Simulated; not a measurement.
# SnRb2Br6, r2SCAN: a self-consistent calculation at fixed positions

Program: an electronic-structure code (development build), plane waves with its own PAW datasets. The cell is a known structure type with other elements put in, at an estimated volume. It was generated, and needn't be a real material.

## Input

Lengths are in Å, energies in eV and positions fractional. Keys for the starting density, mixing and convergence are left out.

```yaml
crystal:
  lattice:
    - [0.0, 5.20742, 5.20742]
    - [5.20742, 0.0, 5.20742]
    - [5.20742, 5.20742, 0.0]
  atoms:
    - { symbol: Sn, position: [0.0, 0.0, 0.0] }
    - { symbol: Rb, position: [0.25, 0.25, 0.25] }
    - { symbol: Rb, position: [0.75, 0.75, 0.75] }
    - { symbol: Br, position: [0.76, 0.24, 0.24] }
    - { symbol: Br, position: [0.24, 0.76, 0.24] }
    - { symbol: Br, position: [0.24, 0.76, 0.76] }
    - { symbol: Br, position: [0.76, 0.24, 0.76] }
    - { symbol: Br, position: [0.24, 0.24, 0.76] }
    - { symbol: Br, position: [0.76, 0.76, 0.24] }
kpoints:
  mp_grid: { grid: [3, 3, 3], shift: [0.0, 0.0, 0.0] }
magnetization:
  spin_polarized: false
scf:
  occupations: { method: fermi_dirac }
  lower_state_search: "off"
hamiltonian:
  pseudopotentials: { kind: paw }
  xc: r2scan
basis:
  ecutwfc: 500
```

## Result

- Free energy: -29363.7954 eV per cell, -3262.6439 eV per atom (its zero depends on the PAW datasets)
- Energy extrapolated to zero smearing: -29363.7954 eV per cell
- Valence electrons: 74
- k-points at the start of the run: 4
- Spin: not polarised

Electrons near each atom are the smooth valence density's integral over a sphere (radii in Å: Sn 1.40, Rb 1.40, Br 1.40). The spheres may overlap, only waves up to 11 Å⁻¹ are summed, and the values aren't ionic charges.

| Atom | Electrons |
|---|---|
| Sn 1 | 12.43 |
| Rb 2 | 7.44 |
| Rb 3 | 7.44 |
| Br 4 | 6.18 |
| Br 5 | 6.18 |
| Br 6 | 6.18 |
| Br 7 | 6.18 |
| Br 8 | 6.18 |
| Br 9 | 6.18 |

Long-wave Fourier components of the smooth valence density, as its integral over the cell times exp(-iG·r), in electrons:

| h k l | d, Å | Re | Im |
|---|---|---|---|
| 0 0 1 | 6.013 | 13.9 | 0.00 |
| 0 1 0 | 6.013 | 13.9 | 0.00 |
| 1 0 0 | 6.013 | 13.9 | 0.00 |
| 1 1 1 | 6.013 | 13.9 | 0.00 |
| 0 1 1 | 5.207 | 8.51 | 0.00 |
| 1 0 1 | 5.207 | 8.51 | 0.00 |
| 1 1 0 | 5.207 | 8.51 | 0.00 |
| 0 1 -1 | 3.682 | 11.8 | 0.00 |
| 1 0 -1 | 3.682 | 11.8 | 0.00 |
| 1 1 2 | 3.682 | 11.8 | 0.00 |
| 1 2 1 | 3.682 | 11.8 | 0.00 |
| 1 -1 0 | 3.682 | 11.8 | 0.00 |
| 2 1 1 | 3.682 | 11.8 | 0.00 |
| 0 1 2 | 3.140 | 7.96 | 0.00 |

This state isn't known to be the ground state.
